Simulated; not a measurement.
# H8N4Lu4, a composed functional: a self-consistent calculation at fixed positions

Program: an electronic-structure code (development build), plane waves with its own PAW datasets. The cell is a known structure type with other elements put in, at an estimated volume. It was generated, and needn't be a real material.

## Input

Lengths are in Å, energies in eV and positions fractional. Keys for the starting density, mixing and convergence are left out.

```yaml
crystal:
  lattice:
    - [0.0, 5.680224, 0.0]
    - [5.680224, 0.0, 0.0]
    - [2.840112, 2.840112, -5.796377]
  atoms:
    - { symbol: H, position: [0.482, 0.509, 0.76] }
    - { symbol: H, position: [0.491, 0.242, 0.24] }
    - { symbol: H, position: [0.758, 0.731, 0.76] }
    - { symbol: H, position: [0.269, 0.518, 0.24] }
    - { symbol: "N", position: [0.36, 0.3432, 0.7704] }
    - { symbol: "N", position: [0.6568, 0.1304, 0.2296] }
    - { symbol: "N", position: [0.8696, 0.8864, 0.7704] }
    - { symbol: "N", position: [0.1136, 0.64, 0.2296] }
    - { symbol: Lu, position: [0.0, 0.0, 0.0] }
    - { symbol: Lu, position: [0.75, 0.25, 0.5] }
    - { symbol: Lu, position: [0.5042, 0.0042, 0.9916] }
    - { symbol: Lu, position: [0.9958, 0.4958, 0.0084] }
    - { symbol: H, position: [0.299, 0.421, 0.628] }
    - { symbol: H, position: [0.579, 0.927, 0.372] }
    - { symbol: H, position: [0.073, 0.951, 0.628] }
    - { symbol: H, position: [0.049, 0.701, 0.372] }
kpoints:
  mp_grid: { grid: [4, 4, 3], shift: [0.5, 0.5, 0.5] }
magnetization:
  spin_polarized: false
scf:
  occupations: { method: methfessel_paxton, width: 0.2099 }
  lower_state_search: "off"
hamiltonian:
  pseudopotentials: { kind: paw }
  xc: { exchange: { slater: 0.89, rpbe: 0.11 }, correlation: vwn5 }
basis:
  ecutwfc: 420
```

## Result

- Free energy: -59752.9073 eV per cell, -3734.5567 eV per atom (its zero depends on the PAW datasets)
- Energy extrapolated to zero smearing: -59752.9102 eV per cell
- Valence electrons: 128
- k-points at the start of the run: 24
- Spin: not polarised

Electrons near each atom are the smooth valence density's integral over a sphere (radii in Å: H 0.66, N 1.02, Lu 1.40). The spheres may overlap, only waves up to 11 Å⁻¹ are summed, and the values aren't ionic charges.

| Atom | Electrons |
|---|---|
| H 1 | 0.76 |
| H 2 | 0.76 |
| H 3 | 0.76 |
| H 4 | 0.76 |
| N 5 | 5.14 |
| N 6 | 5.14 |
| N 7 | 5.14 |
| N 8 | 5.14 |
| Lu 9 | 23.35 |
| Lu 10 | 22.97 |
| Lu 11 | 23.16 |
| Lu 12 | 23.16 |
| H 13 | 0.78 |
| H 14 | 0.78 |
| H 15 | 0.78 |
| H 16 | 0.78 |

Long-wave Fourier components of the smooth valence density, as its integral over the cell times exp(-iG·r), in electrons:

| h k l | d, Å | Re | Im |
|---|---|---|---|
| 0 0 1 | 5.796 | 44.6 | 0.00 |
| 0 1 0 | 5.101 | 21.5 | -22.1 |
| 0 1 1 | 5.101 | 21.5 | 22.1 |
| 1 0 0 | 5.101 | 21.5 | 22.1 |
| 1 0 1 | 5.101 | 21.5 | -22.1 |
| 1 1 1 | 4.016 | -38.0 | 0.00 |
| 1 -1 0 | 4.016 | -38.0 | 0.00 |
| 1 1 0 | 3.301 | 0.03 | 16.4 |
| 1 1 2 | 3.301 | 0.03 | -16.4 |
| 1 -1 1 | 3.301 | 0.03 | 16.4 |
| 1 -1 -1 | 3.301 | 0.03 | -16.4 |
| 0 1 2 | 3.195 | 17.5 | -14.0 |
| 0 1 -1 | 3.195 | 17.5 | 14.0 |
| 1 0 2 | 3.195 | 17.5 | 14.0 |

This state isn't known to be the ground state.
